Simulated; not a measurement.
# GdPb3LiSi3Pd, r2SCAN: a self-consistent calculation at fixed positions

Program: an electronic-structure code (development build), plane waves with its own PAW datasets. The cell is a stack of two films. It was generated, and needn't be a real material.

## Input

Lengths are in Å, energies in eV and positions fractional. Keys for the starting density, mixing and convergence are left out.

```yaml
crystal:
  lattice:
    - [4.445987, -0.000702, 0.008173]
    - [-0.000702, 4.426509, 0.008419]
    - [0.018933, 0.019504, 10.281625]
  atoms:
    - { symbol: Gd, position: [0.517188, 0.21424, 0.132762] }
    - { symbol: Pb, position: [0.015939, 0.223541, 0.408075] }
    - { symbol: Pb, position: [0.014704, 0.710326, 0.126923] }
    - { symbol: Pb, position: [0.523623, 0.722484, 0.407573] }
    - { symbol: Li, position: [0.782661, 0.191351, 0.719406] }
    - { symbol: Si, position: [0.275297, 0.173382, 0.616127] }
    - { symbol: Si, position: [0.767821, 0.678745, 0.613182] }
    - { symbol: Pd, position: [0.277522, 0.684028, 0.8286] }
    - { symbol: Si, position: [0.76778, 0.198112, 0.918264] }
kpoints:
  mp_grid: { grid: [4, 4, 2], shift: [0.0, 0.0, 0.5] }
magnetization:
  spin_polarized: false
scf:
  occupations: { method: gaussian, width: 0.0157 }
  lower_state_search: standard
hamiltonian:
  pseudopotentials: { kind: paw }
  xc: r2scan
basis:
  ecutwfc: 500
```

## Result

- Free energy: -54203.7642 eV per cell, -6022.6405 eV per atom (its zero depends on the PAW datasets)
- Energy extrapolated to zero smearing: -54203.7642 eV per cell
- Valence electrons: 93
- k-points at the start of the run: 16
- Spin: not polarised

Electrons near each atom are the smooth valence density's integral over a sphere (radii in Å: Gd 1.40, Pb 1.40, Li 1.40, Si 1.40, Pd 1.40). The spheres may overlap, only waves up to 11 Å⁻¹ are summed, and the values aren't ionic charges.

| Atom | Electrons |
|---|---|
| Gd 1 | 16.00 |
| Pb 2 | 12.21 |
| Pb 3 | 12.12 |
| Pb 4 | 12.24 |
| Li 5 | 3.41 |
| Si 6 | 3.11 |
| Si 7 | 3.17 |
| Pd 8 | 16.93 |
| Si 9 | 3.10 |

Long-wave Fourier components of the smooth valence density, as its integral over the cell times exp(-iG·r), in electrons:

| h k l | d, Å | Re | Im |
|---|---|---|---|
| 0 0 1 | 10.281 | 4.06 | -11.8 |
| 0 0 2 | 5.141 | -1.60 | 3.73 |
| 1 0 0 | 4.446 | -5.20 | -8.85 |
| 0 1 0 | 4.426 | -3.86 | 5.81 |
| 1 0 1 | 4.086 | 6.82 | -4.33 |
| 1 0 -1 | 4.075 | -12.8 | -6.31 |
| 0 1 1 | 4.071 | -13.0 | -1.36 |
| 0 1 -1 | 4.060 | 9.00 | 7.15 |
| 0 0 3 | 3.427 | -22.8 | -28.6 |
| 1 0 2 | 3.369 | 12.0 | 7.28 |
| 0 1 2 | 3.361 | -10.2 | -9.23 |
| 1 0 -2 | 3.357 | -8.33 | 4.73 |
| 0 1 -2 | 3.348 | 14.4 | 0.23 |
| 1 -1 0 | 3.137 | -12.5 | 4.31 |

This state isn't known to be the ground state.
